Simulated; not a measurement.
# Pd2SiPrLu, r2SCAN: a self-consistent calculation at fixed positions

Program: an electronic-structure code (development build), plane waves with its own PAW datasets. The cell is a crystal's, with a point defect. It was generated, and needn't be a real material.

## Input

Lengths are in Å, energies in eV and positions fractional. Keys for the starting density, mixing and convergence are left out.

```yaml
crystal:
  lattice:
    - [-0.005646, 4.388023, -0.030113]
    - [4.424208, -0.005646, -0.050556]
    - [2.270174, 2.227459, -5.326703]
  atoms:
    - { symbol: Pd, position: [0.753153, 0.26209, 0.475508] }
    - { symbol: Pd, position: [0.288762, 0.764464, 0.471365] }
    - { symbol: Si, position: [0.399326, 0.382664, 0.237613] }
    - { symbol: Pr, position: [0.588766, 0.598589, 0.780849] }
    - { symbol: Lu, position: [0.012867, 0.973657, 0.002955] }
kpoints:
  mp_grid: { grid: [5, 5, 4], shift: [0.5, 0.0, 0.0] }
magnetization:
  spin_polarized: false
scf:
  occupations: { method: fermi_dirac, width: 0.1219 }
  lower_state_search: standard
hamiltonian:
  pseudopotentials: { kind: paw }
  xc: r2scan
basis:
  ecutwfc: 500
```

## Result

- Free energy: -36303.1516 eV per cell, -7260.6303 eV per atom (its zero depends on the PAW datasets)
- Energy extrapolated to zero smearing: -36302.9305 eV per cell
- Valence electrons: 78
- k-points at the start of the run: 51
- Spin: not polarised

Electrons near each atom are the smooth valence density's integral over a sphere (radii in Å: Pd 1.40, Si 1.40, Pr 1.40, Lu 1.40). The spheres may overlap, only waves up to 11 Å⁻¹ are summed, and the values aren't ionic charges.

| Atom | Electrons |
|---|---|
| Pd 1 | 17.43 |
| Pd 2 | 17.44 |
| Si 3 | 3.65 |
| Pr 4 | 10.84 |
| Lu 5 | 22.72 |

Long-wave Fourier components of the smooth valence density, as its integral over the cell times exp(-iG·r), in electrons:

| h k l | d, Å | Re | Im |
|---|---|---|---|
| 0 0 1 | 5.285 | -6.90 | 1.20 |
| 0 1 1 | 4.114 | 12.4 | -1.12 |
| 1 0 1 | 4.072 | 15.7 | -6.12 |
| 0 1 0 | 4.048 | 11.7 | 6.46 |
| 1 0 0 | 4.033 | 8.16 | 1.77 |
| 1 -1 0 | 3.119 | 0.09 | -2.87 |
| 1 1 1 | 3.111 | 0.47 | 3.33 |
| 0 1 2 | 2.787 | 18.9 | -1.49 |
| 1 0 2 | 2.766 | 17.6 | -5.64 |
| 1 0 -1 | 2.729 | 20.6 | 2.01 |
| 0 1 -1 | 2.726 | 17.7 | 6.79 |
| 1 1 2 | 2.712 | 37.2 | 7.23 |
| 1 -1 -1 | 2.694 | 37.6 | -11.9 |
| 1 -1 1 | 2.679 | 36.9 | 2.17 |

This state isn't known to be the ground state.
